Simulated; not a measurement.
# Ca16O16, PBE +U: a self-consistent calculation at fixed positions

Program: an electronic-structure code (development build), plane waves with its own PAW datasets. The cell is a crystal's, with a point defect. It was generated, and needn't be a real material.

## Input

Lengths are in Å, energies in eV and positions fractional. Keys for the starting density, mixing and convergence are left out.

```yaml
crystal:
  lattice:
    - [-4.770347, 4.770347, 4.770347]
    - [4.770347, -4.770347, 4.770347]
    - [4.770347, 4.770347, -4.770347]
  atoms:
    - { symbol: Ca, position: [0.98915968, 0.98915968, 0.0] }
    - { symbol: Ca, position: [0.98915968, 0.25, 0.73915968] }
    - { symbol: Ca, position: [0.0, 0.5, 0.5] }
    - { symbol: Ca, position: [0.0, 0.75, 0.25] }
    - { symbol: Ca, position: [0.25, 0.98915968, 0.73915968] }
    - { symbol: Ca, position: [0.25, 0.25, 0.5] }
    - { symbol: Ca, position: [0.25, 0.51084032, 0.26084032] }
    - { symbol: Ca, position: [0.25, 0.75, 0.0] }
    - { symbol: Ca, position: [0.5, 0.0, 0.5] }
    - { symbol: Ca, position: [0.51084032, 0.25, 0.26084032] }
    - { symbol: Ca, position: [0.51084032, 0.51084032, 0.0] }
    - { symbol: Ca, position: [0.5, 0.75, 0.75] }
    - { symbol: Ca, position: [0.75, 0.0, 0.25] }
    - { symbol: Ca, position: [0.75, 0.25, 0.0] }
    - { symbol: Ca, position: [0.75, 0.5, 0.75] }
    - { symbol: Ca, position: [0.75, 0.75, 0.5] }
    - { symbol: O, position: [0.5, 0.5, 0.5] }
    - { symbol: O, position: [0.5, 0.75, 0.25] }
    - { symbol: O, position: [0.5, 0.0, 0.0] }
    - { symbol: O, position: [0.5, 0.25, 0.75] }
    - { symbol: O, position: [0.75, 0.5, 0.25] }
    - { symbol: O, position: [0.75, 0.75, 0.0] }
    - { symbol: O, position: [0.75, 0.0, 0.75] }
    - { symbol: O, position: [0.75, 0.25, 0.5] }
    - { symbol: O, position: [0.0, 0.5, 0.0] }
    - { symbol: O, position: [0.0, 0.75, 0.75] }
    - { symbol: O, position: [0.0, 0.0, 0.5] }
    - { symbol: O, position: [0.0, 0.25, 0.25] }
    - { symbol: O, position: [0.25, 0.5, 0.75] }
    - { symbol: O, position: [0.25, 0.75, 0.5] }
    - { symbol: O, position: [0.25, 0.0, 0.25] }
    - { symbol: O, position: [0.25, 0.25, 0.0], spin: 1.0 }
kpoints:
  mp_grid: { grid: [3, 3, 3], shift: [0.5, 0.5, 0.5] }
magnetization:
  spin_polarized: true
scf:
  occupations: { method: fermi_dirac }
hamiltonian:
  pseudopotentials: { kind: paw }
  xc: pbe
  hubbard:
    projectors: all-electron-ortho-atomic
    sites: [{ species: O, l: p, u_eff: 5.54 }]
basis:
  ecutwfc: 420
total_charge: 1
```

## Result

- Free energy: -38190.2984 eV per cell, -1193.4468 eV per atom (its zero depends on the PAW datasets)
- Energy extrapolated to zero smearing: -38190.2984 eV per cell
- Valence electrons: 255
- k-points at the start of the run: 14 (the crystal's symmetry wasn't imposed)
- Spin: collinear

Electrons near each atom are the smooth valence density's integral over a sphere (radii in Å: Ca 1.40, O 0.95). The spheres may overlap, only waves up to 11 Å⁻¹ are summed, and the values aren't ionic charges. The spin moments are the program's own, from other spheres that don't overlap.

| Atom | Electrons | Spin moment, μB |
|---|---|---|
| Ca 1 | 8.64 | 0.00 |
| Ca 2 | 8.64 | 0.00 |
| Ca 3 | 8.64 | 0.00 |
| Ca 4 | 8.64 | 0.00 |
| Ca 5 | 8.64 | 0.00 |
| Ca 6 | 8.64 | 0.00 |
| Ca 7 | 8.64 | 0.00 |
| Ca 8 | 8.64 | 0.00 |
| Ca 9 | 8.64 | 0.00 |
| Ca 10 | 8.64 | 0.00 |
| Ca 11 | 8.64 | 0.00 |
| Ca 12 | 8.64 | 0.00 |
| Ca 13 | 8.64 | 0.00 |
| Ca 14 | 8.64 | 0.00 |
| Ca 15 | 8.64 | 0.00 |
| Ca 16 | 8.64 | 0.00 |
| O 17 | 5.75 | 0.01 |
| O 18 | 5.75 | 0.00 |
| O 19 | 5.75 | 0.00 |
| O 20 | 5.75 | 0.01 |
| O 21 | 5.75 | 0.00 |
| O 22 | 5.77 | 0.01 |
| O 23 | 5.75 | 0.00 |
| O 24 | 5.77 | 0.01 |
| O 25 | 5.75 | 0.00 |
| O 26 | 5.75 | 0.00 |
| O 27 | 5.75 | 0.01 |
| O 28 | 5.75 | 0.01 |
| O 29 | 5.75 | 0.01 |
| O 30 | 5.77 | 0.01 |
| O 31 | 5.75 | 0.01 |
| O 32 | 5.47 | 0.87 |

Long-wave Fourier components of the smooth valence density, as its integral over the cell times exp(-iG·r), in electrons:

| h k l | d, Å | Re | Im |
|---|---|---|---|
| 0 0 1 | 6.746 | -2.57 | 0.00 |
| 0 1 0 | 6.746 | 0.00 | 2.61 |
| 0 1 -1 | 6.746 | 0.00 | 2.57 |
| 1 0 0 | 6.746 | 0.00 | 2.61 |
| 1 0 -1 | 6.746 | 0.00 | 2.57 |
| 1 -1 0 | 6.746 | -2.61 | 0.00 |
| 1 1 -1 | 4.770 | 0.30 | 0.00 |
| 1 -1 1 | 4.770 | -0.30 | 0.00 |
| 1 -1 -1 | 4.770 | -0.30 | 0.00 |
| 0 1 1 | 3.895 | 0.00 | 2.06 |
| 0 1 -2 | 3.895 | 0.00 | 1.94 |
| 0 2 -1 | 3.895 | 2.06 | 0.00 |
| 1 0 1 | 3.895 | 0.00 | 2.06 |
| 1 0 -2 | 3.895 | 0.00 | 1.94 |

This state isn't known to be the ground state.
